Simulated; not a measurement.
# Si6N8, PBE: a self-consistent calculation at fixed positions

Program: an electronic-structure code (development build), plane waves with its own PAW datasets. The cell matches entry 2102552 of the Crystallography Open Database, at 1.041 times its volume per atom.

## Input

Lengths are in Å, energies in eV and positions fractional. Keys for the starting density, mixing and convergence are left out.

```yaml
crystal:
  lattice:
    - [7.70368606, 0.0, 0.0]
    - [-3.85184303, 6.6715857, 0.0]
    - [0.0, 0.0, 2.94516636]
  atoms:
    - { symbol: Si, position: [0.76848, 0.17457, 0.25] }
    - { symbol: Si, position: [0.59391, 0.76848, 0.75] }
    - { symbol: Si, position: [0.82543, 0.59391, 0.25] }
    - { symbol: Si, position: [0.23152, 0.82543, 0.75] }
    - { symbol: Si, position: [0.40609, 0.23152, 0.25] }
    - { symbol: Si, position: [0.17457, 0.40609, 0.75] }
    - { symbol: "N", position: [0.03049, 0.33026, 0.25] }
    - { symbol: "N", position: [0.70023, 0.03049, 0.75] }
    - { symbol: "N", position: [0.66974, 0.70023, 0.25] }
    - { symbol: "N", position: [0.96951, 0.66974, 0.75] }
    - { symbol: "N", position: [0.29977, 0.96951, 0.25] }
    - { symbol: "N", position: [0.33026, 0.29977, 0.75] }
    - { symbol: "N", position: [0.66666, 0.33333, 0.25] }
    - { symbol: "N", position: [0.33333, 0.66666, 0.75] }
kpoints:
  mp_grid: { grid: [3, 3, 6], shift: [0.0, 0.0, 0.0] }
magnetization:
  spin_polarized: false
scf:
  occupations: { method: fermi_dirac }
hamiltonian:
  pseudopotentials: { kind: paw }
  xc: pbe
total_charge: 2
basis:
  ecutwfc: 420
```

## Result

- Free energy: -6916.2654 eV per cell, -494.0190 eV per atom (its zero depends on the PAW datasets)
- Energy extrapolated to zero smearing: -6916.1878 eV per cell
- Valence electrons: 62
- k-points at the start of the run: 12
- Spin: not polarised

Electrons near each atom are the smooth valence density's integral over a sphere (radii in Å: Si 1.40, N 1.02). The spheres may overlap, only waves up to 11 Å⁻¹ are summed, and the values aren't ionic charges.

| Atom | Electrons |
|---|---|
| Si 1 | 5.28 |
| Si 2 | 5.28 |
| Si 3 | 5.28 |
| Si 4 | 5.28 |
| Si 5 | 5.28 |
| Si 6 | 5.28 |
| N 7 | 5.18 |
| N 8 | 5.18 |
| N 9 | 5.18 |
| N 10 | 5.18 |
| N 11 | 5.18 |
| N 12 | 5.18 |
| N 13 | 5.18 |
| N 14 | 5.18 |

Long-wave Fourier components of the smooth valence density, as its integral over the cell times exp(-iG·r), in electrons:

| h k l | d, Å | Re | Im |
|---|---|---|---|
| 0 1 0 | 6.672 | -4.35 | 0.00 |
| 1 0 0 | 6.672 | -4.35 | 0.00 |
| 1 -1 0 | 6.672 | -4.35 | 0.00 |
| 2 -1 0 | 3.852 | -5.45 | 0.00 |
| 1 1 0 | 3.852 | -5.45 | 0.00 |
| 1 -2 0 | 3.852 | -5.45 | 0.00 |
| 0 2 0 | 3.336 | -9.66 | 0.00 |
| 2 0 0 | 3.336 | -9.66 | 0.00 |
| 2 -2 0 | 3.336 | -9.66 | 0.00 |
| 0 1 1 | 2.694 | -5.61 | 0.00 |
| 0 1 -1 | 2.694 | 5.61 | 0.00 |
| 1 0 1 | 2.694 | 5.61 | 0.00 |
| 1 0 -1 | 2.694 | -5.61 | 0.00 |
| 1 -1 1 | 2.694 | -5.61 | 0.00 |

This state isn't known to be the ground state.
